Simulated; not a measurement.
# Pd2Lu2, PBE: a self-consistent calculation at fixed positions

Program: an electronic-structure code (development build), plane waves with its own PAW datasets. The cell is disordered. It was generated, and needn't be a real material.

## Input

Lengths are in Å, energies in eV and positions fractional. Keys for the starting density, mixing and convergence are left out.

```yaml
crystal:
  lattice:
    - [3.964827, -0.60555, -0.027267]
    - [0.219816, 4.889654, -0.699484]
    - [0.790969, 0.527294, 4.250524]
  atoms:
    - { symbol: Pd, position: [0.30253, 0.491331, 0.853229] }
    - { symbol: Pd, position: [0.360785, 0.99604, 0.844977] }
    - { symbol: Lu, position: [0.002296, 0.250824, 0.398985] }
    - { symbol: Lu, position: [0.610533, 0.72697, 0.306296] }
kpoints:
  mp_grid: { grid: [5, 4, 4], shift: [0.0, 0.0, 0.5] }
magnetization:
  spin_polarized: false
scf:
  occupations: { method: fermi_dirac }
  lower_state_search: "off"
hamiltonian:
  pseudopotentials: { kind: paw }
  xc: pbe
basis:
  ecutwfc: 420
```

## Result

- Free energy: -43411.3710 eV per cell, -10852.8427 eV per atom (its zero depends on the PAW datasets)
- Energy extrapolated to zero smearing: -43411.3267 eV per cell
- Valence electrons: 86
- k-points at the start of the run: 40
- Spin: not polarised

Electrons near each atom are the smooth valence density's integral over a sphere (radii in Å: Pd 1.40, Lu 1.40). The spheres may overlap, only waves up to 11 Å⁻¹ are summed, and the values aren't ionic charges.

| Atom | Electrons |
|---|---|
| Pd 1 | 17.61 |
| Pd 2 | 17.48 |
| Lu 3 | 23.00 |
| Lu 4 | 23.05 |

Long-wave Fourier components of the smooth valence density, as its integral over the cell times exp(-iG·r), in electrons:

| h k l | d, Å | Re | Im |
|---|---|---|---|
| 0 1 0 | 4.917 | -3.14 | -0.66 |
| 0 0 1 | 4.303 | -6.50 | -7.55 |
| 1 0 0 | 3.941 | -8.88 | -11.5 |
| 0 1 1 | 3.248 | 6.74 | 10.9 |
| 1 -1 0 | 3.244 | 9.93 | 32.0 |
| 0 1 -1 | 3.229 | -5.82 | 5.17 |
| 1 0 1 | 3.159 | 11.0 | -23.1 |
| 1 1 0 | 2.930 | -13.1 | -29.2 |
| 1 -1 1 | 2.759 | 12.7 | -29.5 |
| 1 0 -1 | 2.706 | -38.7 | -7.69 |
| 1 1 1 | 2.567 | -21.6 | 23.3 |
| 0 2 0 | 2.459 | -10.3 | -2.59 |
| 1 -1 -1 | 2.450 | -22.6 | -1.33 |
| 1 1 -1 | 2.299 | 22.1 | 12.4 |

This state isn't known to be the ground state.
